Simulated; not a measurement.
# Mn3ZnN, PBE +U: a self-consistent calculation at fixed positions

Program: an electronic-structure code (development build), plane waves with its own PAW datasets. The cell is strained, with displaced atoms. It was generated, and needn't be a real material.

## Input

Lengths are in Å, energies in eV and positions fractional. Keys for the starting density, mixing and convergence are left out.

```yaml
crystal:
  lattice:
    - [3.946186, -0.085834, 0.039646]
    - [-0.085834, 3.872565, 0.002664]
    - [0.039646, 0.002664, 3.963272]
  atoms:
    - { symbol: Mn, position: [0.990585, 0.475771, 0.522257], spin: 4.5 }
    - { symbol: Mn, position: [0.491195, 0.018757, 0.492811], spin: -4.5 }
    - { symbol: Mn, position: [0.496812, 0.497628, 0.01399], spin: 4.5 }
    - { symbol: Zn, position: [0.001672, 0.008274, 0.019362] }
    - { symbol: "N", position: [0.499163, 0.495365, 0.50801] }
kpoints:
  mp_grid: { grid: [5, 5, 5], shift: [0.0, 0.0, 0.0] }
magnetization:
  spin_polarized: true
scf:
  occupations: { method: gaussian, width: 0.1845 }
hamiltonian:
  pseudopotentials: { kind: paw }
  xc: pbe
  hubbard:
    projectors: all-electron-ortho-atomic
    sites: [{ species: Mn, l: d, u_eff: 4.04 }]
    double_counting: amf
basis:
  ecutwfc: 420
```

## Result

- Free energy: -15403.7384 eV per cell, -3080.7477 eV per atom (its zero depends on the PAW datasets)
- Energy extrapolated to zero smearing: -15403.7274 eV per cell
- Valence electrons: 62
- k-points at the start of the run: 63
- Spin: collinear
- Total spin moment of the cell: about 0.1 μB

Electrons near each atom are the smooth valence density's integral over a sphere (radii in Å: Mn 1.40, Zn 1.40, N 1.02). The spheres may overlap, only waves up to 11 Å⁻¹ are summed, and the values aren't ionic charges. The spin moments are the program's own, from other spheres that don't overlap.

| Atom | Electrons | Spin moment, μB |
|---|---|---|
| Mn 1 | 14.84 | 0.29 |
| Mn 2 | 14.97 | -0.61 |
| Mn 3 | 14.82 | 0.28 |
| Zn 4 | 11.40 | 0.01 |
| N 5 | 5.22 | 0.16 |

Long-wave Fourier components of the smooth valence density, as its integral over the cell times exp(-iG·r), in electrons:

| h k l | d, Å | Re | Im |
|---|---|---|---|
| 0 0 1 | 3.963 | -6.25 | -0.90 |
| 1 0 0 | 3.943 | -6.24 | -0.31 |
| 0 1 0 | 3.870 | -6.18 | -4.01 |
| 1 -1 0 | 2.825 | 1.46 | -0.51 |
| 1 0 1 | 2.824 | 1.24 | 1.28 |
| 0 1 1 | 2.771 | 1.22 | 0.12 |
| 1 0 -1 | 2.767 | 1.47 | -1.88 |
| 0 1 -1 | 2.766 | 1.04 | 4.26 |
| 1 1 0 | 2.703 | 1.55 | -1.49 |
| 1 -1 1 | 2.314 | 29.8 | -1.19 |
| 1 -1 -1 | 2.286 | 29.9 | 3.37 |
| 1 1 1 | 2.249 | 29.4 | -1.23 |
| 1 1 -1 | 2.217 | 28.6 | 3.19 |
| 0 0 2 | 1.981 | 30.1 | -4.42 |

A later search on this cell and these settings reached a state 13 meV per atom lower, so the state above isn't the ground state.
